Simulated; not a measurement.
# PtY2, a composed functional: a self-consistent calculation at fixed positions

Program: an electronic-structure code (development build), plane waves with its own PAW datasets. The cell is a known structure type with other elements put in, at an estimated volume. It was generated, and needn't be a real material.

## Input

Lengths are in Å, energies in eV and positions fractional. Keys for the starting density, mixing and convergence are left out.

```yaml
crystal:
  lattice:
    - [0.0, 3.270641, 3.270641]
    - [3.270641, 0.0, 3.270641]
    - [3.270641, 3.270641, 0.0]
  atoms:
    - { symbol: Pt, position: [0.0, 0.0, 0.0] }
    - { symbol: "Y", position: [0.25, 0.25, 0.25] }
    - { symbol: "Y", position: [0.75, 0.75, 0.75] }
kpoints:
  mp_grid: { grid: [5, 5, 5], shift: [0.0, 0.0, 0.0] }
magnetization:
  spin_polarized: false
scf:
  occupations: { method: fermi_dirac, width: 0.0417 }
  lower_state_search: "off"
hamiltonian:
  pseudopotentials: { kind: paw }
  xc: { exchange: { slater: 0.11, pbe: 0.89 }, correlation: pbesol }
basis:
  ecutwfc: 420
```

## Result

- Free energy: -20179.6450 eV per cell, -6726.5483 eV per atom (its zero depends on the PAW datasets)
- Energy extrapolated to zero smearing: -20179.6346 eV per cell
- Valence electrons: 40
- k-points at the start of the run: 10
- Spin: not polarised

Electrons near each atom are the smooth valence density's integral over a sphere (radii in Å: Pt 1.40, Y 1.40). The spheres may overlap, only waves up to 11 Å⁻¹ are summed, and the values aren't ionic charges.

| Atom | Electrons |
|---|---|
| Pt 1 | 17.26 |
| Y 2 | 9.10 |
| Y 3 | 9.10 |

Long-wave Fourier components of the smooth valence density, as its integral over the cell times exp(-iG·r), in electrons:

| h k l | d, Å | Re | Im |
|---|---|---|---|
| 0 0 1 | 3.777 | 13.0 | 0.00 |
| 0 1 0 | 3.777 | 13.0 | 0.00 |
| 1 0 0 | 3.777 | 13.0 | 0.00 |
| 1 1 1 | 3.777 | 13.0 | 0.00 |
| 0 1 1 | 3.271 | 0.21 | 0.00 |
| 1 0 1 | 3.271 | 0.21 | 0.00 |
| 1 1 0 | 3.271 | 0.21 | 0.00 |
| 0 1 -1 | 2.313 | 15.3 | 0.00 |
| 1 0 -1 | 2.313 | 15.3 | 0.00 |
| 1 1 2 | 2.313 | 15.3 | 0.00 |
| 1 2 1 | 2.313 | 15.3 | 0.00 |
| 1 -1 0 | 2.313 | 15.3 | 0.00 |
| 2 1 1 | 2.313 | 15.3 | 0.00 |
| 0 1 2 | 1.972 | 6.06 | 0.00 |

This state isn't known to be the ground state.
